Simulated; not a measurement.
# La3Au, HSE06: a self-consistent calculation at fixed positions

Program: an electronic-structure code (development build), plane waves with its own PAW datasets. The cell is a known structure type with other elements put in, at an estimated volume. It was generated, and needn't be a real material.

## Input

Lengths are in Å, energies in eV and positions fractional. Keys for the starting density, mixing and convergence are left out.

```yaml
crystal:
  lattice:
    - [0.0, 4.03711, 4.03711]
    - [4.03711, 0.0, 4.03711]
    - [4.03711, 4.03711, 0.0]
  atoms:
    - { symbol: La, position: [0.25, 0.25, 0.25] }
    - { symbol: La, position: [0.75, 0.75, 0.75] }
    - { symbol: La, position: [0.5, 0.5, 0.5] }
    - { symbol: Au, position: [0.0, 0.0, 0.0] }
kpoints:
  mp_grid: { grid: [2, 2, 2], shift: [0, 0, 0] }
magnetization:
  spin_polarized: false
scf:
  occupations: { method: fermi_dirac, width: 0.0269 }
hamiltonian:
  pseudopotentials: { kind: paw }
  xc: hse06
basis:
  ecutwfc: 420
```

## Result

The hybrid ran on the mesh above. Its free energy and density were then corrected to a 4×4×4 mesh, by adding the change that a PBE run showed between the two meshes.

- Free energy: -31916.0858 eV per cell, -7979.0215 eV per atom (its zero depends on the PAW datasets)
- Valence electrons: 52
- k-points at the start of the run: 3
- Spin: not polarised

Electrons near each atom are the smooth valence density's integral over a sphere (radii in Å: La 1.40, Au 1.40). The spheres may overlap, only waves up to 11 Å⁻¹ are summed, and the values aren't ionic charges.

| Atom | Electrons |
|---|---|
| La 1 | 8.18 |
| La 2 | 8.18 |
| La 3 | 8.29 |
| Au 4 | 17.70 |

Long-wave Fourier components of the smooth valence density, as its integral over the cell times exp(-iG·r), in electrons:

| h k l | d, Å | Re | Im |
|---|---|---|---|
| 0 0 1 | 4.662 | 8.66 | 0.00 |
| 0 1 0 | 4.662 | 8.66 | 0.00 |
| 1 0 0 | 4.662 | 8.66 | 0.00 |
| 1 1 1 | 4.662 | 8.66 | 0.00 |
| 0 1 1 | 4.037 | 8.54 | 0.00 |
| 1 0 1 | 4.037 | 8.54 | 0.00 |
| 1 1 0 | 4.037 | 8.54 | 0.00 |
| 0 1 -1 | 2.855 | 21.9 | 0.00 |
| 1 0 -1 | 2.855 | 21.9 | 0.00 |
| 1 1 2 | 2.855 | 21.9 | 0.00 |
| 1 2 1 | 2.855 | 21.9 | 0.00 |
| 1 -1 0 | 2.855 | 21.9 | 0.00 |
| 2 1 1 | 2.855 | 21.9 | 0.00 |
| 0 1 2 | 2.434 | 6.75 | 0.00 |

This state isn't known to be the ground state.
